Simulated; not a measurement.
# IrRb2F6, HSE06: a self-consistent calculation at fixed positions

Program: an electronic-structure code (development build), plane waves with its own PAW datasets. The cell is a known structure type with other elements put in, at an estimated volume. It was generated, and needn't be a real material.

## Input

Lengths are in Å, energies in eV and positions fractional. Keys for the starting density, mixing and convergence are left out.

```yaml
crystal:
  lattice:
    - [6.183301, 0.0, 0.0]
    - [-3.091651, 5.354899, 0.0]
    - [0.0, 0.0, 4.961222]
  atoms:
    - { symbol: Ir, position: [0.0, 0.0, 0.5] }
    - { symbol: Rb, position: [0.6667, 0.3333, 0.19957] }
    - { symbol: Rb, position: [0.3333, 0.6667, 0.80043] }
    - { symbol: F, position: [0.1497, 0.2995, 0.2862] }
    - { symbol: F, position: [0.7005, 0.8502, 0.2862] }
    - { symbol: F, position: [0.1498, 0.8503, 0.2862] }
    - { symbol: F, position: [0.2995, 0.1497, 0.7138] }
    - { symbol: F, position: [0.8502, 0.7005, 0.7138] }
    - { symbol: F, position: [0.8503, 0.1498, 0.7138] }
kpoints:
  mp_grid: { grid: [2, 2, 2], shift: [0, 0, 0] }
magnetization:
  spin_polarized: false
scf:
  occupations: { method: fermi_dirac }
hamiltonian:
  pseudopotentials: { kind: paw }
  xc: hse06
basis:
  ecutwfc: 420
```

## Result

The hybrid ran on the mesh above. Its free energy and density were then corrected to a 4×4×4 mesh, by adding the change that a PBE run showed between the two meshes.

- Free energy: -23328.2109 eV per cell, -2592.0234 eV per atom (its zero depends on the PAW datasets)
- Valence electrons: 77
- k-points at the start of the run: 6
- Spin: not polarised

Electrons near each atom are the smooth valence density's integral over a sphere (radii in Å: Ir 1.40, Rb 1.40, F 0.96). The spheres may overlap, only waves up to 11 Å⁻¹ are summed, and the values aren't ionic charges.

| Atom | Electrons |
|---|---|
| Ir 1 | 16.68 |
| Rb 2 | 7.44 |
| Rb 3 | 7.44 |
| F 4 | 6.76 |
| F 5 | 6.76 |
| F 6 | 6.76 |
| F 7 | 6.76 |
| F 8 | 6.76 |
| F 9 | 6.76 |

Long-wave Fourier components of the smooth valence density, as its integral over the cell times exp(-iG·r), in electrons:

| h k l | d, Å | Re | Im |
|---|---|---|---|
| 0 1 0 | 5.355 | 18.6 | 0.00 |
| 1 0 0 | 5.355 | 18.6 | 0.00 |
| 1 -1 0 | 5.355 | 18.6 | 0.00 |
| 0 0 1 | 4.961 | -18.1 | 0.00 |
| 0 1 1 | 3.639 | -15.9 | 0.00 |
| 0 1 -1 | 3.639 | -14.5 | 0.00 |
| 1 0 1 | 3.639 | -14.5 | 0.00 |
| 1 0 -1 | 3.639 | -15.9 | 0.00 |
| 1 -1 1 | 3.639 | -15.9 | 0.00 |
| 1 -1 -1 | 3.639 | -14.5 | 0.00 |
| 1 1 0 | 3.092 | 8.48 | -0.01 |
| 1 -2 0 | 3.092 | 8.48 | -0.01 |
| 2 -1 0 | 3.092 | 8.48 | 0.01 |
| 0 2 0 | 2.677 | -9.64 | 0.00 |

This state isn't known to be the ground state.
